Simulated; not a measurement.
# Ni2F4, PBE: a self-consistent calculation at fixed positions

Program: an electronic-structure code (development build), plane waves with its own PAW datasets. The cell is a known structure type with other elements put in, at an estimated volume. It was generated, and needn't be a real material.

## Input

Lengths are in Å, energies in eV and positions fractional. Keys for the starting density, mixing and convergence are left out.

```yaml
crystal:
  lattice:
    - [4.78566143, 0.0, 0.0]
    - [0.0, 4.78566143, 0.0]
    - [0.0, 0.0, 3.14586257]
  atoms:
    - { symbol: Ni, position: [0.0, 0.0, 0.0], spin: 2.0 }
    - { symbol: Ni, position: [0.5, 0.5, 0.5], spin: -2.0 }
    - { symbol: F, position: [0.304, 0.304, 0.0] }
    - { symbol: F, position: [0.696, 0.696, 0.0] }
    - { symbol: F, position: [0.804, 0.196, 0.5] }
    - { symbol: F, position: [0.196, 0.804, 0.5] }
kpoints:
  mp_grid: { grid: [4, 4, 6], shift: [0.5, 0.5, 0.5] }
magnetization:
  spin_polarized: true
scf:
  occupations: { method: fermi_dirac, width: 0.0353 }
hamiltonian:
  pseudopotentials: { kind: paw }
  xc: pbe
basis:
  ecutwfc: 420
```

## Result

- Free energy: -14912.0221 eV per cell, -2485.3370 eV per atom (its zero depends on the PAW datasets)
- Energy extrapolated to zero smearing: -14912.0221 eV per cell
- Valence electrons: 64
- k-points at the start of the run: 18
- Spin: collinear
- Total spin moment of the cell: about 0.0 μB

Electrons near each atom are the smooth valence density's integral over a sphere (radii in Å: Ni 1.38, F 0.96). The spheres may overlap, only waves up to 11 Å⁻¹ are summed, and the values aren't ionic charges. The spin moments are the program's own, from other spheres that don't overlap.

| Atom | Electrons | Spin moment, μB |
|---|---|---|
| Ni 1 | 17.36 | 1.62 |
| Ni 2 | 17.36 | -1.62 |
| F 3 | 6.71 | -0.04 |
| F 4 | 6.71 | -0.04 |
| F 5 | 6.71 | 0.04 |
| F 6 | 6.71 | 0.04 |

Long-wave Fourier components of the smooth valence density, as its integral over the cell times exp(-iG·r), in electrons:

| h k l | d, Å | Re | Im |
|---|---|---|---|
| 1 1 0 | 3.384 | 30.6 | 0.00 |
| 1 -1 0 | 3.384 | 30.6 | 0.00 |
| 0 1 1 | 2.629 | 18.4 | 0.00 |
| 0 1 -1 | 2.629 | 18.4 | 0.00 |
| 1 0 1 | 2.629 | 18.4 | 0.00 |
| 1 0 -1 | 2.629 | 18.4 | 0.00 |
| 0 2 0 | 2.393 | 9.24 | 0.00 |
| 2 0 0 | 2.393 | 9.24 | 0.00 |
| 1 1 1 | 2.304 | -16.2 | 0.00 |
| 1 1 -1 | 2.304 | -16.2 | 0.00 |
| 1 -1 1 | 2.304 | 16.2 | 0.00 |
| 1 -1 -1 | 2.304 | 16.2 | 0.00 |
| 1 2 0 | 2.140 | 10.1 | 0.00 |
| 1 -2 0 | 2.140 | -10.1 | 0.00 |

This state isn't known to be the ground state.
